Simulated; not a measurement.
# PICa2, a composed functional: a self-consistent calculation at fixed positions

Program: an electronic-structure code (development build), plane waves with its own PAW datasets. The cell is a known structure type with other elements put in, at an estimated volume. It was generated, and needn't be a real material.

## Input

Lengths are in Å, energies in eV and positions fractional. Keys for the starting density, mixing and convergence are left out.

```yaml
crystal:
  lattice:
    - [2.188292, 3.790229, 0.0]
    - [-2.188292, 3.790229, 0.0]
    - [-2.188292, 1.263406, 7.395501]
  atoms:
    - { symbol: P, position: [0.5, 0.0, 0.5] }
    - { symbol: I, position: [0.0, 0.0, 0.0] }
    - { symbol: Ca, position: [0.2313, 0.5374, 0.6939] }
    - { symbol: Ca, position: [0.7687, 0.4626, 0.3061] }
kpoints:
  mp_grid: { grid: [5, 5, 3], shift: [0.0, 0.5, 0.0] }
magnetization:
  spin_polarized: false
scf:
  occupations: { method: fermi_dirac }
  lower_state_search: "off"
hamiltonian:
  pseudopotentials: { kind: paw }
  xc: { exchange: { rpbe: 0.27, b88: 0.73 }, correlation: pbesol }
basis:
  ecutwfc: 420
```

## Result

- Free energy: -11958.4553 eV per cell, -2989.6138 eV per atom (its zero depends on the PAW datasets)
- Energy extrapolated to zero smearing: -11958.4553 eV per cell
- Valence electrons: 42
- k-points at the start of the run: 24
- Spin: not polarised

Electrons near each atom are the smooth valence density's integral over a sphere (radii in Å: P 1.39, I 1.40, Ca 1.40). The spheres may overlap, only waves up to 11 Å⁻¹ are summed, and the values aren't ionic charges.

| Atom | Electrons |
|---|---|
| P 1 | 4.51 |
| I 2 | 15.16 |
| Ca 3 | 8.41 |
| Ca 4 | 8.41 |

Long-wave Fourier components of the smooth valence density, as its integral over the cell times exp(-iG·r), in electrons:

| h k l | d, Å | Re | Im |
|---|---|---|---|
| 0 0 1 | 7.396 | 4.83 | 0.00 |
| 1 0 0 | 3.736 | 10.7 | 0.00 |
| 0 1 1 | 3.736 | 10.7 | 0.00 |
| 1 1 0 | 3.736 | 10.7 | 0.00 |
| 0 0 2 | 3.698 | 4.75 | 0.00 |
| 1 0 -1 | 3.587 | 1.88 | 0.00 |
| 0 1 0 | 3.587 | 1.88 | 0.00 |
| 1 1 1 | 3.587 | 1.88 | 0.00 |
| 0 1 2 | 3.129 | 22.8 | 0.00 |
| 1 0 1 | 3.129 | 22.8 | 0.00 |
| 1 1 -1 | 3.129 | 22.8 | 0.00 |
| 0 1 -1 | 2.882 | 14.2 | 0.00 |
| 1 0 -2 | 2.882 | 14.2 | 0.00 |
| 1 1 2 | 2.882 | 14.2 | 0.00 |

This state isn't known to be the ground state.
